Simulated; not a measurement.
# O9C3Ca2Na2, a composed functional: a self-consistent calculation at fixed positions

Program: an electronic-structure code (development build), plane waves with its own PAW datasets. The cell is a slab in vacuum. It was generated, and needn't be a real material.

## Input

Lengths are in Å, energies in eV and positions fractional. Keys for the starting density, mixing and convergence are left out.

```yaml
crystal:
  lattice:
    - [6.744108, 0.0, 0.0]
    - [-2.64177, 6.033233, 0.0]
    - [0.0, 0.0, 20.58401132]
  atoms:
    - { symbol: O, position: [0.872514, 0.239221, 0.46667565] }
    - { symbol: O, position: [0.263842, 0.85596, 0.46724312] }
    - { symbol: O, position: [0.861874, 0.556287, 0.41294186] }
    - { symbol: O, position: [0.559583, 0.830324, 0.52164638] }
    - { symbol: O, position: [0.872169, 0.519825, 0.51968103] }
    - { symbol: O, position: [0.573055, 0.865007, 0.41533186] }
    - { symbol: C, position: [0.873965, 0.437524, 0.47038873] }
    - { symbol: C, position: [0.453983, 0.847343, 0.46766097] }
    - { symbol: O, position: [0.025091, 0.978036, 0.58705814] }
    - { symbol: O, position: [0.204215, 0.362768, 0.58387172] }
    - { symbol: O, position: [0.415133, 0.150842, 0.58517818] }
    - { symbol: C, position: [0.231087, 0.171155, 0.58672869] }
    - { symbol: Ca, position: [0.202692, 0.730587, 0.5824013] }
    - { symbol: Ca, position: [0.774975, 0.155501, 0.58437118] }
    - { symbol: Na, position: [0.929258, 0.916196, 0.46860548] }
    - { symbol: Na, position: [0.610985, 0.55456, 0.585457] }
kpoints:
  mp_grid: { grid: [3, 3, 1], shift: [0.0, 0.0, 0.0] }
magnetization:
  spin_polarized: false
scf:
  occupations: { method: fermi_dirac }
  lower_state_search: "off"
hamiltonian:
  pseudopotentials: { kind: paw }
  xc: { exchange: b88, correlation: pbe }
efield:
  axis: 3
  dipole_correction: true
  amplitude: 0.206
basis:
  ecutwfc: 420
```

## Result

- Free energy: -12494.8298 eV per cell, -780.9269 eV per atom (its zero depends on the PAW datasets)
- Energy extrapolated to zero smearing: -12494.7161 eV per cell
- Valence electrons: 104
- k-points at the start of the run: 5
- Spin: not polarised

Electrons near each atom are the smooth valence density's integral over a sphere (radii in Å: O 0.95, C 1.06, Ca 1.40, Na 1.40). The spheres may overlap, only waves up to 11 Å⁻¹ are summed, and the values aren't ionic charges.

| Atom | Electrons |
|---|---|
| O 1 | 5.89 |
| O 2 | 5.87 |
| O 3 | 5.61 |
| O 4 | 5.88 |
| O 5 | 6.20 |
| O 6 | 5.77 |
| C 7 | 6.06 |
| C 8 | 5.54 |
| O 9 | 5.75 |
| O 10 | 5.85 |
| O 11 | 5.91 |
| C 12 | 5.15 |
| Ca 13 | 8.46 |
| Ca 14 | 8.44 |
| Na 15 | 8.28 |
| Na 16 | 8.31 |

Long-wave Fourier components of the smooth valence density, as its integral over the cell times exp(-iG·r), in electrons:

| h k l | d, Å | Re | Im |
|---|---|---|---|
| 0 0 1 | 20.584 | -93.6 | 14.8 |
| 0 0 2 | 10.292 | 66.1 | -23.7 |
| 0 0 3 | 6.861 | -30.7 | 23.6 |
| 1 0 0 | 6.178 | 7.41 | 9.37 |
| 0 1 0 | 6.033 | 8.07 | 9.31 |
| 1 0 1 | 5.917 | -0.46 | -10.5 |
| 1 0 -1 | 5.917 | -14.2 | -7.81 |
| 0 1 1 | 5.790 | -0.81 | -9.15 |
| 0 1 -1 | 5.790 | -14.5 | -9.34 |
| 1 -1 0 | 5.577 | -8.78 | 0.07 |
| 1 -1 1 | 5.383 | 10.1 | 4.72 |
| 1 -1 -1 | 5.383 | 7.41 | -5.53 |
| 1 0 2 | 5.297 | -4.42 | 11.3 |
| 1 0 -2 | 5.297 | 18.5 | 5.70 |

This state isn't known to be the ground state.
